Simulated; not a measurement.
# MnSb2O6, PBE: a self-consistent calculation at fixed positions

Program: an electronic-structure code (development build), plane waves with its own PAW datasets. The cell is disordered. It was generated, and needn't be a real material.

## Input

Lengths are in Å, energies in eV and positions fractional. Keys for the starting density, mixing and convergence are left out.

```yaml
crystal:
  lattice:
    - [4.23663, -0.047682, -0.474241]
    - [-0.25041, 5.077294, -0.006929]
    - [0.161436, 0.353104, 5.21383]
  atoms:
    - { symbol: Mn, position: [0.848776, 0.898901, 0.798018] }
    - { symbol: Sb, position: [0.319728, 0.508211, 0.794795] }
    - { symbol: Sb, position: [0.843857, 0.327327, 0.144244] }
    - { symbol: O, position: [0.993382, 0.697975, 0.405233] }
    - { symbol: O, position: [0.393243, 0.501578, 0.341061] }
    - { symbol: O, position: [0.174032, 0.160579, 0.508811] }
    - { symbol: O, position: [0.722182, 0.316314, 0.584263] }
    - { symbol: O, position: [0.258817, 0.802631, 0.13361] }
    - { symbol: O, position: [0.514559, 0.004607, 0.374118] }
kpoints:
  mp_grid: { grid: [4, 4, 4], shift: [0.0, 0.5, 0.0] }
magnetization:
  spin_polarized: false
scf:
  occupations: { method: fermi_dirac }
  lower_state_search: "off"
hamiltonian:
  pseudopotentials: { kind: paw }
  xc: pbe
basis:
  ecutwfc: 420
```

## Result

- Free energy: -20249.7416 eV per cell, -2249.9713 eV per atom (its zero depends on the PAW datasets)
- Energy extrapolated to zero smearing: -20249.5707 eV per cell
- Valence electrons: 81
- k-points at the start of the run: 32
- Spin: not polarised

Electrons near each atom are the smooth valence density's integral over a sphere (radii in Å: Mn 1.40, Sb 1.40, O 0.95). The spheres may overlap, only waves up to 11 Å⁻¹ are summed, and the values aren't ionic charges.

| Atom | Electrons |
|---|---|
| Mn 1 | 13.92 |
| Sb 2 | 12.93 |
| Sb 3 | 12.87 |
| O 4 | 5.35 |
| O 5 | 5.38 |
| O 6 | 5.37 |
| O 7 | 5.42 |
| O 8 | 5.33 |
| O 9 | 5.28 |

Long-wave Fourier components of the smooth valence density, as its integral over the cell times exp(-iG·r), in electrons:

| h k l | d, Å | Re | Im |
|---|---|---|---|
| 0 0 1 | 5.202 | -3.00 | 2.14 |
| 0 1 0 | 5.065 | -6.48 | -1.66 |
| 1 0 0 | 4.243 | 5.76 | 2.05 |
| 0 1 1 | 3.743 | -8.12 | 6.08 |
| 0 1 -1 | 3.525 | 3.26 | 1.46 |
| 1 0 -1 | 3.420 | 5.24 | 1.66 |
| 1 -1 0 | 3.344 | -1.31 | 7.69 |
| 1 0 1 | 3.170 | 2.05 | 4.87 |
| 1 1 0 | 3.168 | 12.2 | 11.4 |
| 1 -1 -1 | 2.951 | 6.18 | -14.3 |
| 1 1 -1 | 2.730 | 24.4 | -1.65 |
| 1 -1 1 | 2.692 | -11.8 | 26.6 |
| 1 1 1 | 2.682 | -10.5 | -0.36 |
| 0 0 2 | 2.601 | -10.9 | 5.42 |

This state isn't known to be the ground state.
